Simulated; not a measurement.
# MoS2, a composed functional: a self-consistent calculation at fixed positions

Program: an electronic-structure code (development build), plane waves with its own PAW datasets. The cell matches entry 1535540 of the Crystallography Open Database, at 1.010 times its volume per atom.

## Input

Lengths are in Å, energies in eV and positions fractional. Keys for the starting density, mixing and convergence are left out.

```yaml
crystal:
  lattice:
    - [1.585397, 2.745987, 0.0]
    - [-1.585397, 2.745987, 0.0]
    - [-1.585397, 0.915326, 6.130869]
  atoms:
    - { symbol: Mo, position: [0.0, 0.0, 0.0], spin: 2.0 }
    - { symbol: S, position: [0.25, 0.5, 0.75] }
    - { symbol: S, position: [0.417, 0.166, 0.251] }
kpoints:
  mp_grid: { grid: [4, 4, 2], shift: [0, 0, 0] }
magnetization:
  spin_polarized: true
scf:
  occupations: { method: fermi_dirac, width: 0.0176 }
hamiltonian:
  pseudopotentials: { kind: paw }
  xc: { exchange: pbe, correlation: pbe, exx: { coeff: 0.219 } }
basis:
  ecutwfc: 420
```

## Result

The hybrid ran on the mesh above. Its free energy and density were then corrected to a 7×7×3 mesh, by adding the change that a PBE run showed between the two meshes.

- Free energy: -6765.3954 eV per cell, -2255.1318 eV per atom (its zero depends on the PAW datasets)
- Valence electrons: 26
- k-points at the start of the run: 14
- Spin: collinear, with every site's spin moment under 0.01 μB

Electrons near each atom are the smooth valence density's integral over a sphere (radii in Å: Mo 1.40, S 1.32). The spheres may overlap, only waves up to 11 Å⁻¹ are summed, and the values aren't ionic charges.

| Atom | Electrons |
|---|---|
| Mo 1 | 12.97 |
| S 2 | 5.52 |
| S 3 | 5.52 |

Long-wave Fourier components of the smooth valence density, as its integral over the cell times exp(-iG·r), in electrons:

| h k l | d, Å | Re | Im |
|---|---|---|---|
| 0 0 1 | 6.131 | 11.8 | 0.00 |
| 0 0 2 | 3.065 | 2.49 | 0.03 |
| 0 1 1 | 2.716 | 4.99 | -3.26 |
| 1 0 0 | 2.716 | 4.99 | -3.26 |
| 1 1 0 | 2.716 | 4.99 | 3.26 |
| 1 0 -1 | 2.631 | 5.58 | -1.75 |
| 0 1 0 | 2.631 | 5.58 | -1.75 |
| 1 1 1 | 2.631 | 5.58 | 1.75 |
| 0 1 2 | 2.358 | 6.37 | 1.31 |
| 1 0 1 | 2.358 | 6.37 | 1.31 |
| 1 1 -1 | 2.358 | 6.37 | -1.31 |
| 0 1 -1 | 2.200 | 6.05 | 1.80 |
| 1 0 -2 | 2.200 | 6.05 | 1.80 |
| 1 1 2 | 2.200 | 6.05 | -1.80 |

This state isn't known to be the ground state.
